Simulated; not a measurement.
# Be4N6, PBE: a self-consistent calculation at fixed positions

Program: an electronic-structure code (development build), plane waves with its own PAW datasets. The cell is a known structure type with other elements put in, then strained and with its atoms displaced. It was generated, and needn't be a real material.

## Input

Lengths are in Å, energies in eV and positions fractional. Keys for the starting density, mixing and convergence are left out.

```yaml
crystal:
  lattice:
    - [4.420915, -0.021024, 0.047765]
    - [-0.021024, 4.437677, 0.035739]
    - [0.047765, 0.035739, 4.454588]
  atoms:
    - { symbol: Be, position: [0.748286, 0.752247, 0.749245] }
    - { symbol: Be, position: [0.751003, 0.239699, 0.248874] }
    - { symbol: Be, position: [0.247315, 0.251529, 0.747243] }
    - { symbol: Be, position: [0.25887, 0.752599, 0.243916] }
    - { symbol: "N", position: [0.991245, 0.495571, 0.49651] }
    - { symbol: "N", position: [0.011622, 0.497296, 0.997599] }
    - { symbol: "N", position: [0.488273, 0.995621, 0.507832] }
    - { symbol: "N", position: [0.997759, 0.991915, 0.498492] }
    - { symbol: "N", position: [0.495987, 0.987313, 0.013079] }
    - { symbol: "N", position: [0.500851, 0.503646, 0.007053] }
kpoints:
  mp_grid: { grid: [4, 4, 4], shift: [0.5, 0.0, 0.0] }
magnetization:
  spin_polarized: false
scf:
  occupations: { method: cold, width: 0.0648 }
  lower_state_search: "off"
hamiltonian:
  pseudopotentials: { kind: paw }
  xc: pbe
basis:
  ecutwfc: 420
```

## Result

- Free energy: -2667.1509 eV per cell, -266.7151 eV per atom (its zero depends on the PAW datasets)
- Energy extrapolated to zero smearing: -2667.1503 eV per cell
- Valence electrons: 38
- k-points at the start of the run: 32
- Spin: not polarised

Electrons near each atom are the smooth valence density's integral over a sphere (radii in Å: Be 1.31, N 1.02). The spheres may overlap, only waves up to 11 Å⁻¹ are summed, and the values aren't ionic charges.

| Atom | Electrons |
|---|---|
| Be 1 | 2.66 |
| Be 2 | 2.58 |
| Be 3 | 2.53 |
| Be 4 | 2.87 |
| N 5 | 4.60 |
| N 6 | 4.58 |
| N 7 | 4.60 |
| N 8 | 4.60 |
| N 9 | 4.64 |
| N 10 | 4.59 |

Long-wave Fourier components of the smooth valence density, as its integral over the cell times exp(-iG·r), in electrons:

| h k l | d, Å | Re | Im |
|---|---|---|---|
| 0 0 1 | 4.453 | 0.00 | -0.40 |
| 0 1 0 | 4.437 | 0.08 | 0.58 |
| 1 0 0 | 4.420 | -0.05 | -0.40 |
| 1 0 1 | 3.172 | -6.94 | -0.08 |
| 0 1 1 | 3.169 | -6.76 | 0.14 |
| 1 -1 0 | 3.147 | -6.87 | 0.28 |
| 0 1 -1 | 3.118 | -6.72 | 0.18 |
| 1 1 0 | 3.116 | -6.76 | -0.69 |
| 1 0 -1 | 3.104 | -6.78 | -0.57 |
| 1 1 1 | 2.586 | -0.01 | -1.14 |
| 1 -1 1 | 2.575 | 0.00 | 1.91 |
| 1 -1 -1 | 2.565 | -0.06 | -0.35 |
| 1 1 -1 | 2.522 | 0.08 | 1.24 |
| 0 0 2 | 2.227 | 13.5 | -0.66 |

This state isn't known to be the ground state.
